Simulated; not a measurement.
# AsLu, PBE: a self-consistent calculation at fixed positions

Program: an electronic-structure code (development build), plane waves with its own PAW datasets. The cell is a known structure type with other elements put in, then strained and with its atoms displaced. It was generated, and needn't be a real material.

## Input

Lengths are in Å, energies in eV and positions fractional. Keys for the starting density, mixing and convergence are left out.

```yaml
crystal:
  lattice:
    - [-0.022488, 2.638856, 2.552974]
    - [2.686043, -0.014512, 2.544999]
    - [2.67651, 2.621348, -0.00498]
  atoms:
    - { symbol: As, position: [0.482943, 0.509532, 0.513207] }
    - { symbol: Lu, position: [0.987387, 0.014798, 0.009176] }
kpoints:
  mp_grid: { grid: [6, 6, 6], shift: [0.5, 0.0, 0.0] }
magnetization:
  spin_polarized: false
scf:
  occupations: { method: fermi_dirac }
  lower_state_search: "off"
hamiltonian:
  pseudopotentials: { kind: paw }
  xc: pbe
basis:
  ecutwfc: 420
```

## Result

- Free energy: -19590.5697 eV per cell, -9795.2848 eV per atom (its zero depends on the PAW datasets)
- Energy extrapolated to zero smearing: -19590.5635 eV per cell
- Valence electrons: 40
- k-points at the start of the run: 108
- Spin: not polarised

Electrons near each atom are the smooth valence density's integral over a sphere (radii in Å: As 1.40, Lu 1.40). The spheres may overlap, only waves up to 11 Å⁻¹ are summed, and the values aren't ionic charges.

| Atom | Electrons |
|---|---|
| As 1 | 14.67 |
| Lu 2 | 23.31 |

Long-wave Fourier components of the smooth valence density, as its integral over the cell times exp(-iG·r), in electrons:

| h k l | d, Å | Re | Im |
|---|---|---|---|
| 1 0 0 | 3.049 | 7.13 | 0.28 |
| 0 1 0 | 3.037 | 7.05 | -1.00 |
| 0 0 1 | 3.023 | 7.11 | -0.15 |
| 1 1 1 | 3.016 | 7.05 | -0.87 |
| 0 1 1 | 2.692 | 25.2 | -3.75 |
| 1 0 1 | 2.637 | 25.1 | 0.57 |
| 1 1 0 | 2.551 | 24.4 | 0.22 |
| 1 -1 0 | 1.895 | 18.3 | 3.15 |
| 1 1 2 | 1.873 | 18.2 | -2.29 |
| 1 0 -1 | 1.857 | 17.9 | 2.82 |
| 1 2 1 | 1.847 | 17.8 | -2.50 |
| 2 1 1 | 1.835 | 17.8 | 0.55 |
| 0 1 -1 | 1.833 | 17.8 | -0.25 |
| 1 -1 -1 | 1.620 | 4.03 | 0.83 |

This state isn't known to be the ground state.
